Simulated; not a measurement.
# CdV3, PBE: a self-consistent calculation at fixed positions

Program: an electronic-structure code (development build), plane waves with its own PAW datasets. The cell matches entry 1524556 of the Crystallography Open Database, at 1.004 times its volume per atom.

## Input

Lengths are in Å, energies in eV and positions fractional. Keys for the starting density, mixing and convergence are left out.

```yaml
crystal:
  lattice:
    - [4.949108, 0.0, 0.0]
    - [0.0, 4.949108, 0.0]
    - [0.0, 0.0, 4.949108]
  atoms:
    - { symbol: Cd, position: [0.0, 0.0, 0.0] }
    - { symbol: V, position: [0.5, 0.0, 0.5] }
    - { symbol: V, position: [0.0, 0.5, 0.5] }
    - { symbol: V, position: [0.5, 0.5, 0.0] }
kpoints:
  mp_grid: { grid: [4, 4, 4], shift: [0.5, 0.5, 0.5] }
magnetization:
  spin_polarized: false
scf:
  occupations: { method: fermi_dirac }
  lower_state_search: "off"
hamiltonian:
  pseudopotentials: { kind: paw }
  xc: pbe
basis:
  ecutwfc: 420
```

## Result

- Free energy: -16982.6262 eV per cell, -4245.6566 eV per atom (its zero depends on the PAW datasets)
- Energy extrapolated to zero smearing: -16982.3978 eV per cell
- Valence electrons: 59
- k-points at the start of the run: 4
- Spin: not polarised

Electrons near each atom are the smooth valence density's integral over a sphere (radii in Å: Cd 1.40, V 1.40). The spheres may overlap, only waves up to 11 Å⁻¹ are summed, and the values aren't ionic charges.

| Atom | Electrons |
|---|---|
| Cd 1 | 18.53 |
| V 2 | 11.40 |
| V 3 | 11.40 |
| V 4 | 11.40 |

Long-wave Fourier components of the smooth valence density, as its integral over the cell times exp(-iG·r), in electrons:

| h k l | d, Å | Re | Im |
|---|---|---|---|
| 0 0 1 | 4.949 | 6.27 | 0.00 |
| 0 1 0 | 4.949 | 6.27 | 0.00 |
| 1 0 0 | 4.949 | 6.27 | 0.00 |
| 0 1 1 | 3.499 | 5.72 | 0.00 |
| 0 1 -1 | 3.499 | 5.72 | 0.00 |
| 1 0 1 | 3.499 | 5.72 | 0.00 |
| 1 0 -1 | 3.499 | 5.72 | 0.00 |
| 1 1 0 | 3.499 | 5.72 | 0.00 |
| 1 -1 0 | 3.499 | 5.72 | 0.00 |
| 1 1 1 | 2.857 | 36.7 | 0.00 |
| 1 1 -1 | 2.857 | 36.7 | 0.00 |
| 1 -1 1 | 2.857 | 36.7 | 0.00 |
| 1 -1 -1 | 2.857 | 36.7 | 0.00 |
| 0 0 2 | 2.475 | 32.8 | 0.00 |

This state isn't known to be the ground state.
